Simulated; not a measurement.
# Mn2As2Hg, HSE06: a self-consistent calculation at fixed positions

Program: an electronic-structure code (development build), plane waves with its own PAW datasets. The cell is a known structure type with other elements put in, then strained and with its atoms displaced. It was generated, and needn't be a real material.

## Input

Lengths are in Å, energies in eV and positions fractional. Keys for the starting density, mixing and convergence are left out.

```yaml
crystal:
  lattice:
    - [4.255959, -0.027459, -0.000751]
    - [-2.151759, 3.903842, -0.087037]
    - [-0.001204, -0.16183, 7.122673]
  atoms:
    - { symbol: Mn, position: [0.326028, 0.634517, 0.357701], spin: 4.5 }
    - { symbol: Mn, position: [0.656013, 0.306562, 0.6354], spin: -4.5 }
    - { symbol: As, position: [0.34469, 0.689613, 0.76789] }
    - { symbol: As, position: [0.642731, 0.309574, 0.236266] }
    - { symbol: Hg, position: [0.996779, 0.984224, 0.992102] }
kpoints:
  mp_grid: { grid: [5, 5, 3], shift: [0, 0, 0] }
magnetization:
  spin_polarized: true
scf:
  occupations: { method: fermi_dirac, width: 0.0136 }
hamiltonian:
  pseudopotentials: { kind: paw }
  xc: hse06
basis:
  ecutwfc: 420
```

## Result

- Free energy: -31327.8046 eV per cell, -6265.5609 eV per atom (its zero depends on the PAW datasets)
- Energy extrapolated to zero smearing: -31327.8045 eV per cell
- Valence electrons: 80
- k-points at the start of the run: 38
- Spin: collinear
- Total spin moment of the cell: about -0.1 μB

Electrons near each atom are the smooth valence density's integral over a sphere (radii in Å: Mn 1.40, As 1.40, Hg 1.40). The spheres may overlap, only waves up to 11 Å⁻¹ are summed, and the values aren't ionic charges. The spin moments are the program's own, from other spheres that don't overlap.

| Atom | Electrons | Spin moment, μB |
|---|---|---|
| Mn 1 | 13.83 | 4.37 |
| Mn 2 | 13.81 | -4.43 |
| As 3 | 14.05 | 0.02 |
| As 4 | 14.05 | -0.05 |
| Hg 5 | 18.44 | 0.00 |

Long-wave Fourier components of the smooth valence density, as its integral over the cell times exp(-iG·r), in electrons:

| h k l | d, Å | Re | Im |
|---|---|---|---|
| 0 0 1 | 7.117 | 3.19 | 0.48 |
| 0 1 0 | 3.887 | -5.60 | -0.76 |
| 1 -1 0 | 3.753 | -8.50 | -0.20 |
| 1 0 0 | 3.713 | -10.7 | -0.90 |
| 0 0 2 | 3.559 | -11.7 | 1.82 |
| 0 1 -1 | 3.478 | 26.4 | -0.21 |
| 1 -1 1 | 3.349 | 15.5 | -3.15 |
| 0 1 1 | 3.348 | 13.8 | 6.68 |
| 1 0 -1 | 3.323 | 16.5 | -0.62 |
| 1 -1 -1 | 3.291 | 22.4 | 0.34 |
| 1 0 1 | 3.263 | 22.0 | 0.79 |
| 0 1 -2 | 2.686 | 39.1 | 2.85 |
| 1 -1 2 | 2.610 | 2.72 | 1.56 |
| 1 0 -2 | 2.598 | 4.28 | -0.55 |

This state isn't known to be the ground state.
